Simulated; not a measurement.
# Rh9Sc3, PBE: a self-consistent calculation at fixed positions

Program: an electronic-structure code (development build), plane waves with its own PAW datasets. The cell is a known structure type with other elements put in, then strained and with its atoms displaced. It was generated, and needn't be a real material.

## Input

Lengths are in Å, energies in eV and positions fractional. Keys for the starting density, mixing and convergence are left out.

```yaml
crystal:
  lattice:
    - [2.471921, 4.369964, -0.05801]
    - [-2.490498, 4.380689, -0.070307]
    - [-2.463941, 1.341117, 8.225628]
  atoms:
    - { symbol: Rh, position: [0.578451, 0.821024, 0.24385] }
    - { symbol: Rh, position: [0.620319, 0.26677, 0.255024] }
    - { symbol: Rh, position: [0.131586, 0.280691, 0.229903] }
    - { symbol: Rh, position: [0.397014, 0.207794, 0.767707] }
    - { symbol: Rh, position: [0.910937, 0.65093, 0.768022] }
    - { symbol: Rh, position: [0.462883, 0.683416, 0.741905] }
    - { symbol: Sc, position: [0.152378, 0.711086, 0.409163] }
    - { symbol: Sc, position: [0.863212, 0.259822, 0.600789] }
    - { symbol: Rh, position: [0.427496, 0.076197, 0.499867] }
    - { symbol: Rh, position: [0.282258, 0.381711, 0.995962] }
    - { symbol: Rh, position: [0.633174, 0.658393, 0.98984] }
    - { symbol: Sc, position: [0.010145, 0.992404, 0.997301] }
kpoints:
  mp_grid: { grid: [4, 5, 2], shift: [0.5, 0.5, 0.5] }
magnetization:
  spin_polarized: false
scf:
  occupations: { method: fermi_dirac }
  lower_state_search: "off"
hamiltonian:
  pseudopotentials: { kind: paw }
  xc: pbe
basis:
  ecutwfc: 420
```

## Result

- Free energy: -64033.0824 eV per cell, -5336.0902 eV per atom (its zero depends on the PAW datasets)
- Energy extrapolated to zero smearing: -64032.9230 eV per cell
- Valence electrons: 186
- k-points at the start of the run: 20
- Spin: not polarised

Electrons near each atom are the smooth valence density's integral over a sphere (radii in Å: Rh 1.40, Sc 1.40). The spheres may overlap, only waves up to 11 Å⁻¹ are summed, and the values aren't ionic charges.

| Atom | Electrons |
|---|---|
| Rh 1 | 16.78 |
| Rh 2 | 16.76 |
| Rh 3 | 17.13 |
| Rh 4 | 16.87 |
| Rh 5 | 17.19 |
| Rh 6 | 17.12 |
| Sc 7 | 9.68 |
| Sc 8 | 9.67 |
| Rh 9 | 16.68 |
| Rh 10 | 17.11 |
| Rh 11 | 16.87 |
| Sc 12 | 9.60 |

Long-wave Fourier components of the smooth valence density, as the integral over the cell of the density times exp(-iG·r), in electrons:

| h k l | d, Å | Re | Im |
|---|---|---|---|
| 0 0 1 | 8.250 | 14.2 | 1.99 |
| 1 1 0 | 4.329 | -31.6 | -4.37 |
| 0 1 1 | 4.246 | -35.0 | -4.25 |
| 1 0 0 | 4.237 | -30.4 | -8.41 |
| 0 0 2 | 4.125 | -24.7 | 3.33 |
| 0 1 0 | 4.106 | -7.43 | -7.89 |
| 1 1 1 | 4.086 | -4.55 | -4.30 |
| 1 0 -1 | 4.082 | -0.34 | 1.29 |
| 1 1 -1 | 3.622 | -1.38 | 0.53 |
| 1 0 1 | 3.519 | 4.01 | 1.71 |
| 0 1 2 | 3.514 | -5.37 | -1.63 |
| 0 1 -1 | 3.287 | -2.85 | 15.9 |
| 1 0 -2 | 3.267 | 3.72 | -8.78 |
| 1 1 2 | 3.231 | -2.25 | 0.33 |

This state isn't known to be the ground state.
